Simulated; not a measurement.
# Ca2PtS2, r2SCAN: a self-consistent calculation at fixed positions

Program: an electronic-structure code (development build), plane waves with its own PAW datasets. The cell is a known structure type with other elements put in, at an estimated volume. It was generated, and needn't be a real material.

## Input

Lengths are in Å, energies in eV and positions fractional. Keys for the starting density, mixing and convergence are left out.

```yaml
crystal:
  lattice:
    - [0.0, 0.0, 3.414189]
    - [4.455564, -3.366637, 1.707094]
    - [4.455564, 3.366637, -1.707094]
  atoms:
    - { symbol: Ca, position: [0.5, 0.692, 0.692] }
    - { symbol: Ca, position: [0.5, 0.308, 0.308] }
    - { symbol: Pt, position: [0.0, 0.0, 0.0] }
    - { symbol: S, position: [0.716, 0.784, 0.216] }
    - { symbol: S, position: [0.284, 0.216, 0.784] }
kpoints:
  mp_grid: { grid: [6, 4, 4], shift: [0.0, 0.0, 0.0] }
magnetization:
  spin_polarized: false
scf:
  occupations: { method: gaussian, width: 0.215 }
  lower_state_search: "off"
hamiltonian:
  pseudopotentials: { kind: paw }
  xc: r2scan
basis:
  ecutwfc: 500
```

## Result

- Free energy: -17996.5932 eV per cell, -3599.3186 eV per atom (its zero depends on the PAW datasets)
- Energy extrapolated to zero smearing: -17996.5580 eV per cell
- Valence electrons: 50
- k-points at the start of the run: 34
- Spin: not polarised

Electrons near each atom are the smooth valence density's integral over a sphere (radii in Å: Ca 1.40, Pt 1.40, S 1.32). The spheres may overlap, only waves up to 11 Å⁻¹ are summed, and the values aren't ionic charges.

| Atom | Electrons |
|---|---|
| Ca 1 | 8.43 |
| Ca 2 | 8.43 |
| Pt 3 | 17.62 |
| S 4 | 5.74 |
| S 5 | 5.74 |

Long-wave Fourier components of the smooth valence density, as its integral over the cell times exp(-iG·r), in electrons:

| h k l | d, Å | Re | Im |
|---|---|---|---|
| 0 0 1 | 5.372 | 11.6 | 0.00 |
| 0 1 0 | 5.372 | 11.6 | 0.00 |
| 0 1 1 | 4.456 | 11.6 | 0.00 |
| 0 1 -1 | 3.367 | 18.5 | 0.00 |
| 1 0 -1 | 3.188 | 9.84 | 0.00 |
| 1 1 0 | 3.188 | 9.84 | 0.00 |
| 1 0 0 | 3.045 | -1.21 | 0.00 |
| 1 1 -1 | 3.045 | -1.21 | 0.00 |
| 0 1 2 | 2.718 | 19.6 | 0.00 |
| 0 2 1 | 2.718 | 19.6 | 0.00 |
| 0 0 2 | 2.686 | -1.87 | 0.00 |
| 0 2 0 | 2.686 | -1.87 | 0.00 |
| 1 0 -2 | 2.514 | 15.3 | 0.00 |
| 1 1 1 | 2.514 | 15.4 | 0.00 |

This state isn't known to be the ground state.
